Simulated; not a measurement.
# La5H10, r2SCAN: a self-consistent calculation at fixed positions

Program: an electronic-structure code (development build), plane waves with its own PAW datasets. The cell is a slab in vacuum. It was generated, and needn't be a real material.

## Input

Lengths are in Å, energies in eV and positions fractional. Keys for the starting density, mixing and convergence are left out.

```yaml
crystal:
  lattice:
    - [3.853618, 0.0, 0.0]
    - [-1.927778, 3.319135, 0.0]
    - [0.0, 0.0, 31.21221717]
  atoms:
    - { symbol: La, position: [0.020184, 0.938771, 0.27232926] }
    - { symbol: La, position: [0.383824, 0.60037, 0.36999472] }
    - { symbol: La, position: [0.697618, 0.2698, 0.46490131] }
    - { symbol: La, position: [0.973989, 0.894382, 0.56309007] }
    - { symbol: La, position: [0.305744, 0.540464, 0.65690149] }
    - { symbol: H, position: [0.344923, 0.611629, 0.29070103] }
    - { symbol: H, position: [0.693048, 0.264098, 0.39628723] }
    - { symbol: H, position: [0.957947, 0.904486, 0.49309614] }
    - { symbol: H, position: [0.323424, 0.569415, 0.58458492] }
    - { symbol: H, position: [0.652199, 0.231468, 0.67937011] }
    - { symbol: H, position: [0.052267, 0.902768, 0.3493204] }
    - { symbol: H, position: [0.364569, 0.626089, 0.43992166] }
    - { symbol: H, position: [0.7169, 0.256849, 0.53641826] }
    - { symbol: H, position: [0.993644, 0.881722, 0.63179373] }
    - { symbol: H, position: [0.35019, 0.582778, 0.72767074] }
kpoints:
  mp_grid: { grid: [5, 5, 1], shift: [0.0, 0.0, 0.0] }
magnetization:
  spin_polarized: false
scf:
  occupations: { method: fermi_dirac }
  lower_state_search: "off"
hamiltonian:
  pseudopotentials: { kind: paw }
  xc: r2scan
efield:
  axis: 3
  dipole_correction: true
basis:
  ecutwfc: 500
```

## Result

- Free energy: -31488.2938 eV per cell, -2099.2196 eV per atom (its zero depends on the PAW datasets)
- Energy extrapolated to zero smearing: -31488.1888 eV per cell
- Valence electrons: 65
- k-points at the start of the run: 13
- Spin: not polarised

Electrons near each atom are the smooth valence density's integral over a sphere (radii in Å: La 1.40, H 0.66). The spheres may overlap, only waves up to 11 Å⁻¹ are summed, and the values aren't ionic charges.

| Atom | Electrons |
|---|---|
| La 1 | 8.23 |
| La 2 | 8.28 |
| La 3 | 8.30 |
| La 4 | 8.33 |
| La 5 | 8.26 |
| H 6 | 0.71 |
| H 7 | 0.74 |
| H 8 | 0.73 |
| H 9 | 0.73 |
| H 10 | 0.69 |
| H 11 | 0.72 |
| H 12 | 0.73 |
| H 13 | 0.73 |
| H 14 | 0.75 |
| H 15 | 0.57 |

Long-wave Fourier components of the smooth valence density, as its integral over the cell times exp(-iG·r), in electrons:

| h k l | d, Å | Re | Im |
|---|---|---|---|
| 0 0 1 | 31.212 | -42.2 | -7.22 |
| 0 0 2 | 15.606 | 2.51 | 0.63 |
| 0 0 3 | 10.404 | 11.9 | 7.12 |
| 0 0 4 | 7.803 | -2.36 | -1.42 |
| 0 0 5 | 6.242 | -3.71 | -7.05 |
| 0 0 6 | 5.202 | -0.17 | 2.78 |
| 0 0 7 | 4.459 | 1.49 | 6.67 |
| 0 0 8 | 3.901 | 0.99 | -4.06 |
| 0 0 9 | 3.468 | 2.61 | -9.10 |
| 1 -1 0 | 3.333 | 4.84 | 3.49 |
| 1 0 0 | 3.332 | 2.14 | -3.27 |
| 0 1 0 | 3.319 | -1.64 | 4.71 |
| 1 -1 1 | 3.314 | -3.36 | -3.38 |
| 1 -1 -1 | 3.314 | 1.55 | 0.57 |

This state isn't known to be the ground state.
